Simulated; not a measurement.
# Ga2Na2As4K4, BLYP: a self-consistent calculation at fixed positions

Program: an electronic-structure code (development build), plane waves with its own PAW datasets. The cell is a slab in vacuum. It was generated, and needn't be a real material.

## Input

Lengths are in Å, energies in eV and positions fractional. Keys for the starting density, mixing and convergence are left out.

```yaml
crystal:
  lattice:
    - [6.551371, 0.0, 0.0]
    - [-0.163424, -6.681164, 0.0]
    - [0.0, 0.0, 18.738549]
  atoms:
    - { symbol: Ga, position: [0.501168, 0.246163, 0.194857] }
    - { symbol: Ga, position: [0.992248, 0.259319, 0.192825] }
    - { symbol: Na, position: [0.999235, 0.739427, 0.198207] }
    - { symbol: Na, position: [0.479701, 0.754328, 0.194548] }
    - { symbol: As, position: [0.262103, 0.062464, 0.265476] }
    - { symbol: As, position: [0.270762, 0.44226, 0.115974] }
    - { symbol: As, position: [0.753108, 0.055517, 0.122445] }
    - { symbol: As, position: [0.759122, 0.463697, 0.26763] }
    - { symbol: K, position: [0.761463, 0.519517, 0.059835] }
    - { symbol: K, position: [0.740748, 0.014485, 0.329515] }
    - { symbol: K, position: [0.259726, 0.525251, 0.338994] }
    - { symbol: K, position: [0.268419, 0.99758, 0.059134] }
kpoints:
  mp_grid: { grid: [3, 3, 1], shift: [0.0, 0.0, 0.0] }
magnetization:
  spin_polarized: false
scf:
  occupations: { method: fermi_dirac, width: 0.0582 }
  lower_state_search: "off"
hamiltonian:
  pseudopotentials: { kind: paw }
  xc: blyp
basis:
  ecutwfc: 420
```

## Result

- Free energy: -36211.0018 eV per cell, -3017.5835 eV per atom (its zero depends on the PAW datasets)
- Energy extrapolated to zero smearing: -36211.0008 eV per cell
- Valence electrons: 140
- k-points at the start of the run: 5
- Spin: not polarised

Electrons near each atom are the smooth valence density's integral over a sphere (radii in Å: Ga 1.40, Na 1.40, As 1.40, K 1.40). The spheres may overlap, only waves up to 11 Å⁻¹ are summed, and the values aren't ionic charges.

| Atom | Electrons |
|---|---|
| Ga 1 | 12.20 |
| Ga 2 | 12.10 |
| Na 3 | 8.37 |
| Na 4 | 8.37 |
| As 5 | 14.16 |
| As 6 | 14.12 |
| As 7 | 14.15 |
| As 8 | 14.14 |
| K 9 | 7.82 |
| K 10 | 7.83 |
| K 11 | 7.82 |
| K 12 | 7.83 |

Long-wave Fourier components of the smooth valence density, as its integral over the cell times exp(-iG·r), in electrons:

| h k l | d, Å | Re | Im |
|---|---|---|---|
| 0 0 1 | 18.738 | 41.0 | -112 |
| 0 0 2 | 9.369 | -54.6 | -46.6 |
| 0 1 0 | 6.681 | -1.25 | -23.9 |
| 1 0 0 | 6.549 | -2.98 | -0.17 |
| 0 1 1 | 6.293 | -20.5 | -7.56 |
| 0 1 -1 | 6.293 | 20.7 | -8.86 |
| 0 0 3 | 6.246 | -21.1 | 10.9 |
| 1 0 1 | 6.183 | -0.57 | 1.86 |
| 1 0 -1 | 6.183 | -1.46 | -2.30 |
| 0 1 2 | 5.440 | -12.6 | 12.0 |
| 0 1 -2 | 5.440 | 11.5 | 13.0 |
| 1 0 2 | 5.368 | 0.25 | -0.59 |
| 1 0 -2 | 5.368 | 0.06 | -2.46 |
| 1 -1 0 | 4.735 | -3.09 | -1.24 |

This state isn't known to be the ground state.
